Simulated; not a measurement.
# Li3RuPbBi, r2SCAN: a self-consistent calculation at fixed positions

Program: an electronic-structure code (development build), plane waves with its own PAW datasets. The cell is a crystal's, with a point defect. It was generated, and needn't be a real material.

## Input

Lengths are in Å, energies in eV and positions fractional. Keys for the starting density, mixing and convergence are left out.

```yaml
crystal:
  lattice:
    - [2.238639, 3.900758, 0.016998]
    - [-2.271335, 3.919635, 0.008886]
    - [0.012872, 0.023714, 7.160513]
  atoms:
    - { symbol: Li, position: [0.384764, 0.347249, 0.621674] }
    - { symbol: Li, position: [0.570885, 0.705043, 0.359238] }
    - { symbol: Li, position: [0.002312, 0.967705, 0.501002] }
    - { symbol: Ru, position: [0.011244, 0.008258, 0.976863], spin: 2.0 }
    - { symbol: Pb, position: [0.324496, 0.355945, 0.198787] }
    - { symbol: Bi, position: [0.640675, 0.668061, 0.749254] }
kpoints:
  mp_grid: { grid: [5, 5, 3], shift: [0.0, 0.0, 0.0] }
magnetization:
  spin_polarized: true
scf:
  occupations: { method: methfessel_paxton, width: 0.1223 }
hamiltonian:
  pseudopotentials: { kind: paw }
  xc: r2scan
basis:
  ecutwfc: 500
```

## Result

- Free energy: -30837.0725 eV per cell, -5139.5121 eV per atom (its zero depends on the PAW datasets)
- Energy extrapolated to zero smearing: -30837.0728 eV per cell
- Valence electrons: 54
- k-points at the start of the run: 38
- Spin: collinear
- Total spin moment of the cell: about 1.0 μB

Electrons near each atom are the smooth valence density's integral over a sphere (radii in Å: Li 1.40, Ru 1.40, Pb 1.40, Bi 1.40). The spheres may overlap, only waves up to 11 Å⁻¹ are summed, and the values aren't ionic charges. The spin moments are the program's own, from other spheres that don't overlap.

| Atom | Electrons | Spin moment, μB |
|---|---|---|
| Li 1 | 2.86 | 0.00 |
| Li 2 | 2.76 | -0.01 |
| Li 3 | 2.57 | 0.00 |
| Ru 4 | 14.68 | 1.18 |
| Pb 5 | 12.05 | -0.04 |
| Bi 6 | 12.94 | -0.01 |

Long-wave Fourier components of the smooth valence density, as its integral over the cell times exp(-iG·r), in electrons:

| h k l | d, Å | Re | Im |
|---|---|---|---|
| 0 0 1 | 7.160 | 12.1 | 3.40 |
| 0 1 0 | 3.921 | 1.18 | 1.45 |
| 1 1 0 | 3.910 | 5.56 | -1.85 |
| 1 0 0 | 3.893 | -0.35 | -2.04 |
| 0 0 2 | 3.580 | -4.14 | -2.34 |
| 1 1 1 | 3.441 | 21.0 | 2.41 |
| 0 1 1 | 3.439 | -3.29 | -1.41 |
| 0 1 -1 | 3.439 | 19.9 | -4.88 |
| 1 0 1 | 3.429 | -2.82 | -2.94 |
| 1 1 -1 | 3.422 | -5.18 | -1.20 |
| 1 0 -1 | 3.411 | 22.2 | -2.58 |
| 1 1 2 | 2.649 | 21.3 | 5.27 |
| 0 1 2 | 2.644 | 10.5 | 3.06 |
| 0 1 -2 | 2.644 | 22.0 | -7.52 |

This state isn't known to be the ground state.
